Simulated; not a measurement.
# Cs2SeCl6, PBE: a self-consistent calculation at fixed positions

Program: an electronic-structure code (development build), plane waves with its own PAW datasets. The cell is disordered. It was generated, and needn't be a real material.

## Input

Lengths are in Å, energies in eV and positions fractional. Keys for the starting density, mixing and convergence are left out.

```yaml
crystal:
  lattice:
    - [7.105944, -0.024982, 0.529367]
    - [0.75814, 5.903906, -0.600941]
    - [-0.354845, -0.291739, 7.149182]
  atoms:
    - { symbol: Cs, position: [0.035525, 0.41169, 0.478646] }
    - { symbol: Cs, position: [0.507378, 0.628171, 0.150269] }
    - { symbol: Se, position: [0.310963, 0.819374, 0.724929] }
    - { symbol: Cl, position: [0.869413, 0.109056, 0.823786] }
    - { symbol: Cl, position: [0.667048, 0.852603, 0.610938] }
    - { symbol: Cl, position: [0.89749, 0.901145, 0.275382] }
    - { symbol: Cl, position: [0.411401, 0.242492, 0.758177] }
    - { symbol: Cl, position: [0.579378, 0.186653, 0.426198] }
    - { symbol: Cl, position: [0.137049, 0.033718, 0.051632] }
kpoints:
  mp_grid: { grid: [3, 3, 3], shift: [0.0, 0.5, 0.0] }
magnetization:
  spin_polarized: false
scf:
  occupations: { method: fermi_dirac }
  lower_state_search: "off"
hamiltonian:
  pseudopotentials: { kind: paw }
  xc: pbe
basis:
  ecutwfc: 420
```

## Result

- Free energy: -23290.7416 eV per cell, -2587.8602 eV per atom (its zero depends on the PAW datasets)
- Energy extrapolated to zero smearing: -23290.5845 eV per cell
- Valence electrons: 76
- k-points at the start of the run: 14
- Spin: not polarised

Electrons near each atom are the smooth valence density's integral over a sphere (radii in Å: Cs 1.40, Se 1.40, Cl 1.28). The spheres may overlap, only waves up to 11 Å⁻¹ are summed, and the values aren't ionic charges.

| Atom | Electrons |
|---|---|
| Cs 1 | 6.69 |
| Cs 2 | 6.69 |
| Se 3 | 14.57 |
| Cl 4 | 6.07 |
| Cl 5 | 6.06 |
| Cl 6 | 6.08 |
| Cl 7 | 6.06 |
| Cl 8 | 6.11 |
| Cl 9 | 6.06 |

Long-wave Fourier components of the smooth valence density, as the integral over the cell of the density times exp(-iG·r), in electrons:

| h k l | d, Å | Re | Im |
|---|---|---|---|
| 0 0 1 | 7.080 | -7.52 | 12.7 |
| 1 0 0 | 7.072 | -6.22 | -6.14 |
| 0 1 0 | 5.875 | 17.2 | 5.90 |
| 1 0 1 | 5.113 | 14.1 | -12.8 |
| 1 0 -1 | 4.900 | -9.50 | 2.05 |
| 0 1 -1 | 4.898 | 6.37 | -7.21 |
| 1 1 0 | 4.813 | 9.30 | -4.25 |
| 1 -1 0 | 4.273 | -2.96 | 5.40 |
| 0 1 1 | 4.220 | -0.24 | 8.61 |
| 1 1 -1 | 4.167 | 5.74 | -10.9 |
| 1 -1 1 | 3.899 | 10.4 | -17.4 |
| 1 1 1 | 3.816 | 17.7 | -4.63 |
| 0 0 2 | 3.540 | -12.7 | -4.37 |
| 2 0 0 | 3.536 | 1.32 | 6.92 |

This state isn't known to be the ground state.
